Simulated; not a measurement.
# TiNaS2, PBE: a self-consistent calculation at fixed positions

Program: an electronic-structure code (development build), plane waves with its own PAW datasets. The cell is disordered. It was generated, and needn't be a real material.

## Input

Lengths are in Å, energies in eV and positions fractional. Keys for the starting density, mixing and convergence are left out.

```yaml
crystal:
  lattice:
    - [4.629093, 0.200345, -0.168555]
    - [0.119442, 4.713342, -0.449311]
    - [0.495568, -0.022596, 3.660025]
  atoms:
    - { symbol: Ti, position: [0.35181, 0.631889, 0.910924] }
    - { symbol: Na, position: [0.819662, 0.058851, 0.90501] }
    - { symbol: S, position: [0.784696, 0.613758, 0.349122] }
    - { symbol: S, position: [0.179744, 0.26809, 0.386858] }
kpoints:
  mp_grid: { grid: [4, 4, 5], shift: [0.5, 0.0, 0.5] }
magnetization:
  spin_polarized: false
scf:
  occupations: { method: fermi_dirac }
  lower_state_search: "off"
hamiltonian:
  pseudopotentials: { kind: paw }
  xc: pbe
basis:
  ecutwfc: 420
```

## Result

- Free energy: -5791.7084 eV per cell, -1447.9271 eV per atom (its zero depends on the PAW datasets)
- Energy extrapolated to zero smearing: -5791.6268 eV per cell
- Valence electrons: 33
- k-points at the start of the run: 40
- Spin: not polarised

Electrons near each atom are the smooth valence density's integral over a sphere (radii in Å: Ti 1.40, Na 1.40, S 1.32). The spheres may overlap, only waves up to 11 Å⁻¹ are summed, and the values aren't ionic charges.

| Atom | Electrons |
|---|---|
| Ti 1 | 10.52 |
| Na 2 | 8.39 |
| S 3 | 5.29 |
| S 4 | 5.28 |

Long-wave Fourier components of the smooth valence density, as its integral over the cell times exp(-iG·r), in electrons:

| h k l | d, Å | Re | Im |
|---|---|---|---|
| 0 1 0 | 4.698 | -2.95 | 2.65 |
| 1 0 0 | 4.599 | 0.35 | -0.21 |
| 0 0 1 | 3.656 | 8.24 | 3.27 |
| 1 1 0 | 3.430 | 7.36 | 2.72 |
| 1 -1 0 | 3.160 | 3.06 | 13.2 |
| 0 1 -1 | 3.043 | 4.04 | 0.87 |
| 1 0 1 | 3.021 | -2.28 | -1.50 |
| 0 1 1 | 2.749 | 0.61 | 5.47 |
| 1 0 -1 | 2.725 | -2.16 | 2.05 |
| 1 -1 1 | 2.579 | -9.96 | 8.46 |
| 1 1 1 | 2.504 | 7.01 | 13.0 |
| 1 1 -1 | 2.498 | 14.8 | -2.84 |
| 0 2 0 | 2.349 | 2.61 | -11.0 |
| 2 0 0 | 2.299 | -7.55 | 9.50 |

This state isn't known to be the ground state.
